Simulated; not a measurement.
# ThH2, PBE: a self-consistent calculation at fixed positions

Program: an electronic-structure code (development build), plane waves with its own PAW datasets. The cell is a known structure type with other elements put in, at an estimated volume. It was generated, and needn't be a real material.

## Input

Lengths are in Å, energies in eV and positions fractional. Keys for the starting density, mixing and convergence are left out.

```yaml
crystal:
  lattice:
    - [0.0, 2.72407, 2.72407]
    - [2.72407, 0.0, 2.72407]
    - [2.72407, 2.72407, 0.0]
  atoms:
    - { symbol: Th, position: [0.0, 0.0, 0.0] }
    - { symbol: H, position: [0.25, 0.25, 0.25] }
    - { symbol: H, position: [0.75, 0.75, 0.75] }
kpoints:
  mp_grid: { grid: [6, 6, 6], shift: [0.0, 0.0, 0.0] }
magnetization:
  spin_polarized: false
scf:
  occupations: { method: fermi_dirac, width: 0.0164 }
  lower_state_search: "off"
hamiltonian:
  pseudopotentials: { kind: paw }
  xc: pbe
basis:
  ecutwfc: 420
```

## Result

- Free energy: -13266.8057 eV per cell, -4422.2686 eV per atom (its zero depends on the PAW datasets)
- Energy extrapolated to zero smearing: -13266.8040 eV per cell
- Valence electrons: 14
- k-points at the start of the run: 16
- Spin: not polarised

Electrons near each atom are the smooth valence density's integral over a sphere (radii in Å: Th 1.40, H 0.66). The spheres may overlap, only waves up to 11 Å⁻¹ are summed, and the values aren't ionic charges.

| Atom | Electrons |
|---|---|
| Th 1 | 8.54 |
| H 2 | 0.70 |
| H 3 | 0.70 |

Long-wave Fourier components of the smooth valence density, as its integral over the cell times exp(-iG·r), in electrons:

| h k l | d, Å | Re | Im |
|---|---|---|---|
| 0 0 1 | 3.146 | 4.08 | 0.00 |
| 0 1 0 | 3.146 | 4.08 | 0.00 |
| 1 0 0 | 3.146 | 4.08 | 0.00 |
| 1 1 1 | 3.146 | 4.08 | 0.00 |
| 0 1 1 | 2.724 | 1.79 | 0.00 |
| 1 0 1 | 2.724 | 1.79 | 0.00 |
| 1 1 0 | 2.724 | 1.79 | 0.00 |
| 0 1 -1 | 1.926 | 1.78 | 0.00 |
| 1 0 -1 | 1.926 | 1.78 | 0.00 |
| 1 1 2 | 1.926 | 1.78 | 0.00 |
| 1 -1 0 | 1.926 | 1.78 | 0.00 |
| 1 2 1 | 1.926 | 1.78 | 0.00 |
| 2 1 1 | 1.926 | 1.78 | 0.00 |
| 0 1 2 | 1.643 | 0.12 | 0.00 |

This state isn't known to be the ground state.
